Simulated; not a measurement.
# LaN2, revPBE: a self-consistent calculation at fixed positions

Program: an electronic-structure code (development build), plane waves with its own PAW datasets. The cell is a known structure type with other elements put in, then strained and with its atoms displaced. It was generated, and needn't be a real material.

## Input

Lengths are in Å, energies in eV and positions fractional. Keys for the starting density, mixing and convergence are left out.

```yaml
crystal:
  lattice:
    - [0.032799, 2.864685, 2.880981]
    - [2.830955, 0.081826, 2.831954]
    - [2.829584, 2.814287, 0.083197]
  atoms:
    - { symbol: La, position: [0.026539, 0.000623, 0.008347] }
    - { symbol: "N", position: [0.243445, 0.221589, 0.262986] }
    - { symbol: "N", position: [0.762664, 0.768455, 0.774565] }
kpoints:
  mp_grid: { grid: [6, 6, 6], shift: [0.0, 0.0, 0.0] }
magnetization:
  spin_polarized: false
scf:
  occupations: { method: fermi_dirac }
  lower_state_search: "off"
hamiltonian:
  pseudopotentials: { kind: paw }
  xc: revpbe
basis:
  ecutwfc: 420
```

## Result

- Free energy: -7025.4664 eV per cell, -2341.8221 eV per atom (its zero depends on the PAW datasets)
- Energy extrapolated to zero smearing: -7025.4040 eV per cell
- Valence electrons: 21
- k-points at the start of the run: 112
- Spin: not polarised

Electrons near each atom are the smooth valence density's integral over a sphere (radii in Å: La 1.40, N 1.02). The spheres may overlap, only waves up to 11 Å⁻¹ are summed, and the values aren't ionic charges.

| Atom | Electrons |
|---|---|
| La 1 | 8.52 |
| N 2 | 4.61 |
| N 3 | 4.60 |

Long-wave Fourier components of the smooth valence density, as its integral over the cell times exp(-iG·r), in electrons:

| h k l | d, Å | Re | Im |
|---|---|---|---|
| 1 1 1 | 3.320 | 2.91 | -0.88 |
| 1 0 0 | 3.268 | 5.08 | -0.79 |
| 0 1 0 | 3.193 | 5.59 | 0.01 |
| 0 0 1 | 3.191 | 4.78 | -0.27 |
| 0 1 1 | 2.814 | -2.64 | 0.34 |
| 1 1 0 | 2.812 | -2.68 | -0.70 |
| 1 0 1 | 2.796 | -2.75 | 0.08 |
| 2 1 1 | 2.031 | 5.32 | -1.05 |
| 1 2 1 | 2.001 | 5.10 | -0.59 |
| 1 1 2 | 1.994 | 5.11 | -1.24 |
| 1 0 -1 | 1.978 | 5.26 | 0.24 |
| 1 -1 0 | 1.973 | 5.19 | -0.41 |
| 0 1 -1 | 1.938 | 4.93 | 0.62 |
| 2 2 1 | 1.725 | 1.87 | -0.34 |

This state isn't known to be the ground state.
